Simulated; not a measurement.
# U2P2, PBE: a self-consistent calculation at fixed positions

Program: an electronic-structure code (development build), plane waves with its own PAW datasets. The cell matches entry 9008759 of the Crystallography Open Database, at 1.042 times its volume per atom.

## Input

Lengths are in Å, energies in eV and positions fractional. Keys for the starting density, mixing and convergence are left out.

```yaml
crystal:
  lattice:
    - [2.83357377, 2.83357377, 5.66714753]
    - [5.66714753, 2.83357377, 2.83357377]
    - [2.83357377, 5.66714753, 2.83357377]
  atoms:
    - { symbol: U, position: [0.0, 0.0, 0.0], spin: 2, spin_axis: [1.0, 0.0, 0.0] }
    - { symbol: U, position: [0.5, 0.5, 0.5], spin: 2, spin_axis: [-0.5, 0.86602, 0.0] }
    - { symbol: P, position: [0.25, 0.25, 0.25] }
    - { symbol: P, position: [0.75, 0.75, 0.75] }
kpoints:
  mp_grid: { grid: [5, 5, 5], shift: [0.5, 0.5, 0.5] }
magnetization:
  noncollinear: true
  spin_orbit: false
scf:
  occupations: { method: fermi_dirac }
hamiltonian:
  pseudopotentials: { kind: paw }
  xc: pbe
basis:
  ecutwfc: 420
```

## Result

- Free energy: -29696.4790 eV per cell, -7424.1198 eV per atom (its zero depends on the PAW datasets)
- Energy extrapolated to zero smearing: -29696.2931 eV per cell
- Valence electrons: 38
- k-points at the start of the run: 19
- Spin: spinor wavefunctions
- Total spin moment of the cell: about (2.2, 3.7, 0.0) μB

Electrons near each atom are the smooth valence density's integral over a sphere (radii in Å: U 1.40, P 1.39). The spheres may overlap, only waves up to 11 Å⁻¹ are summed, and the values aren't ionic charges. The spin moments are the program's own, under a smooth weight round each atom that overlaps its neighbours', so an atom can show some of a neighbour's spin and they needn't add up to the total.

| Atom | Electrons | Spin moment (x, y, z), μB |
|---|---|---|
| U 1 | 10.86 | 0.83, 1.42, 0.00 |
| U 2 | 10.86 | 0.81, 1.43, 0.00 |
| P 3 | 4.78 | -0.01, -0.02, 0.00 |
| P 4 | 4.78 | -0.01, -0.02, 0.00 |

Long-wave Fourier components of the smooth valence density, as the integral over the cell of the density times exp(-iG·r), in electrons:

| h k l | d, Å | Re | Im |
|---|---|---|---|
| 2 2 2 | 3.272 | 8.09 | 0.00 |
| 1 0 1 | 3.272 | 8.08 | 0.00 |
| 1 1 0 | 3.272 | 8.08 | 0.00 |
| 0 1 1 | 3.272 | 8.08 | 0.00 |
| 1 1 2 | 2.834 | 13.0 | 0.00 |
| 1 2 1 | 2.834 | 13.0 | 0.00 |
| 2 1 1 | 2.834 | 13.0 | 0.00 |
| 3 2 3 | 2.004 | 4.74 | 0.00 |
| 2 3 3 | 2.004 | 4.74 | 0.00 |
| 3 3 2 | 2.004 | 4.74 | 0.00 |
| 0 1 -1 | 2.004 | 4.74 | 0.00 |
| 1 0 -1 | 2.004 | 4.74 | 0.00 |
| 1 -1 0 | 2.004 | 4.74 | 0.00 |
| 4 3 3 | 1.709 | 2.17 | 0.00 |

This state isn't known to be the ground state. An open f shell has many self-consistent states, and a run often ends in a higher one.
